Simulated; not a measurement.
# Pd3Y, PBE: a self-consistent calculation at fixed positions

Program: an electronic-structure code (development build), plane waves with its own PAW datasets. The cell is strained, with displaced atoms. It was generated, and needn't be a real material.

## Input

Lengths are in Å, energies in eV and positions fractional. Keys for the starting density, mixing and convergence are left out.

```yaml
crystal:
  lattice:
    - [4.109249, -0.002555, 0.0038]
    - [-0.002555, 4.116384, 0.00415]
    - [0.0038, 0.00415, 4.114047]
  atoms:
    - { symbol: Pd, position: [0.02729, 0.488253, 0.496215] }
    - { symbol: Pd, position: [0.475944, 0.028991, 0.502818] }
    - { symbol: Pd, position: [0.503483, 0.532573, 0.998965] }
    - { symbol: "Y", position: [0.965065, 0.020322, 0.997904] }
kpoints:
  mp_grid: { grid: [5, 5, 5], shift: [0.0, 0.0, 0.0] }
magnetization:
  spin_polarized: false
scf:
  occupations: { method: fermi_dirac }
  lower_state_search: "off"
hamiltonian:
  pseudopotentials: { kind: paw }
  xc: pbe
basis:
  ecutwfc: 420
```

## Result

- Free energy: -24770.4983 eV per cell, -6192.6246 eV per atom (its zero depends on the PAW datasets)
- Energy extrapolated to zero smearing: -24770.4580 eV per cell
- Valence electrons: 65
- k-points at the start of the run: 63
- Spin: not polarised

Electrons near each atom are the smooth valence density's integral over a sphere (radii in Å: Pd 1.40, Y 1.40). The spheres may overlap, only waves up to 11 Å⁻¹ are summed, and the values aren't ionic charges.

| Atom | Electrons |
|---|---|
| Pd 1 | 17.34 |
| Pd 2 | 17.35 |
| Pd 3 | 17.33 |
| Y 4 | 9.05 |

Long-wave Fourier components of the smooth valence density, as its integral over the cell times exp(-iG·r), in electrons:

| h k l | d, Å | Re | Im |
|---|---|---|---|
| 0 1 0 | 4.116 | -7.05 | -1.64 |
| 0 0 1 | 4.114 | -7.09 | 0.10 |
| 1 0 0 | 4.109 | -7.31 | -2.67 |
| 0 1 1 | 2.913 | -5.94 | 5.04 |
| 1 0 1 | 2.910 | -6.42 | 4.53 |
| 1 -1 0 | 2.910 | -5.82 | 2.84 |
| 0 1 -1 | 2.907 | -5.96 | 4.10 |
| 1 1 0 | 2.906 | -6.55 | -0.67 |
| 1 0 -1 | 2.905 | -6.34 | 5.48 |
| 1 1 1 | 2.377 | 31.4 | -2.76 |
| 1 -1 -1 | 2.376 | 30.4 | 3.60 |
| 1 -1 1 | 2.376 | 30.6 | 3.93 |
| 1 1 -1 | 2.371 | 31.3 | -3.08 |
| 0 2 0 | 2.058 | 24.8 | -5.44 |

This state isn't known to be the ground state.
